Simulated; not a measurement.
# Hg2S2GeLiAl, a composed functional: a self-consistent calculation at fixed positions

Program: an electronic-structure code (development build), plane waves with its own PAW datasets. The cell is a stack of two films. It was generated, and needn't be a real material.

## Input

Lengths are in Å, energies in eV and positions fractional. Keys for the starting density, mixing and convergence are left out.

```yaml
crystal:
  lattice:
    - [4.21694, -0.048739, -0.032386]
    - [2.06626, 3.601055, 0.007917]
    - [-0.082017, 0.070504, 10.623155]
  atoms:
    - { symbol: Hg, position: [0.603507, 0.523123, 0.1049] }
    - { symbol: Hg, position: [0.919847, 0.84695, 0.420246] }
    - { symbol: S, position: [0.90424, 0.857521, 0.18005] }
    - { symbol: S, position: [0.284558, 0.174624, 0.494248] }
    - { symbol: Ge, position: [0.185566, 0.165394, 0.944813] }
    - { symbol: Li, position: [0.17913, 0.125828, 0.71412] }
    - { symbol: Al, position: [0.90778, 0.776406, 0.835218] }
kpoints:
  mp_grid: { grid: [5, 5, 2], shift: [0.0, 0.5, 0.0] }
magnetization:
  spin_polarized: false
scf:
  occupations: { method: fermi_dirac }
  lower_state_search: "off"
hamiltonian:
  pseudopotentials: { kind: paw }
  xc: { exchange: r2scan, correlation: pbe }
basis:
  ecutwfc: 500
```

## Result

- Free energy: -34511.3585 eV per cell, -4930.1941 eV per atom (its zero depends on the PAW datasets)
- Energy extrapolated to zero smearing: -34511.3408 eV per cell
- Valence electrons: 72
- k-points at the start of the run: 26
- Spin: not polarised

Electrons near each atom are the smooth valence density's integral over a sphere (radii in Å: Hg 1.40, S 1.32, Ge 1.40, Li 1.40, Al 1.40). The spheres may overlap, only waves up to 11 Å⁻¹ are summed, and the values aren't ionic charges.

| Atom | Electrons |
|---|---|
| Hg 1 | 18.59 |
| Hg 2 | 18.58 |
| S 3 | 5.41 |
| S 4 | 5.36 |
| Ge 5 | 12.95 |
| Li 6 | 2.83 |
| Al 7 | 1.91 |

Long-wave Fourier components of the smooth valence density, as its integral over the cell times exp(-iG·r), in electrons:

| h k l | d, Å | Re | Im |
|---|---|---|---|
| 0 0 1 | 10.621 | 8.48 | -16.6 |
| 0 0 2 | 5.311 | 21.5 | 3.05 |
| 1 0 0 | 3.681 | 9.16 | 2.89 |
| 0 1 0 | 3.624 | 4.74 | 3.51 |
| 1 1 0 | 3.608 | 0.98 | -3.20 |
| 0 0 3 | 3.541 | -7.48 | -18.8 |
| 1 0 -1 | 3.500 | -28.3 | -4.92 |
| 1 0 1 | 3.457 | 1.11 | -2.35 |
| 0 1 1 | 3.444 | -0.98 | -6.21 |
| 1 1 -1 | 3.423 | -3.74 | -15.0 |
| 0 1 -1 | 3.417 | -26.3 | -18.0 |
| 1 1 1 | 3.410 | 11.3 | -34.4 |
| 1 0 -2 | 3.054 | -4.97 | -23.8 |
| 0 1 2 | 3.012 | 2.69 | 16.4 |

This state isn't known to be the ground state.
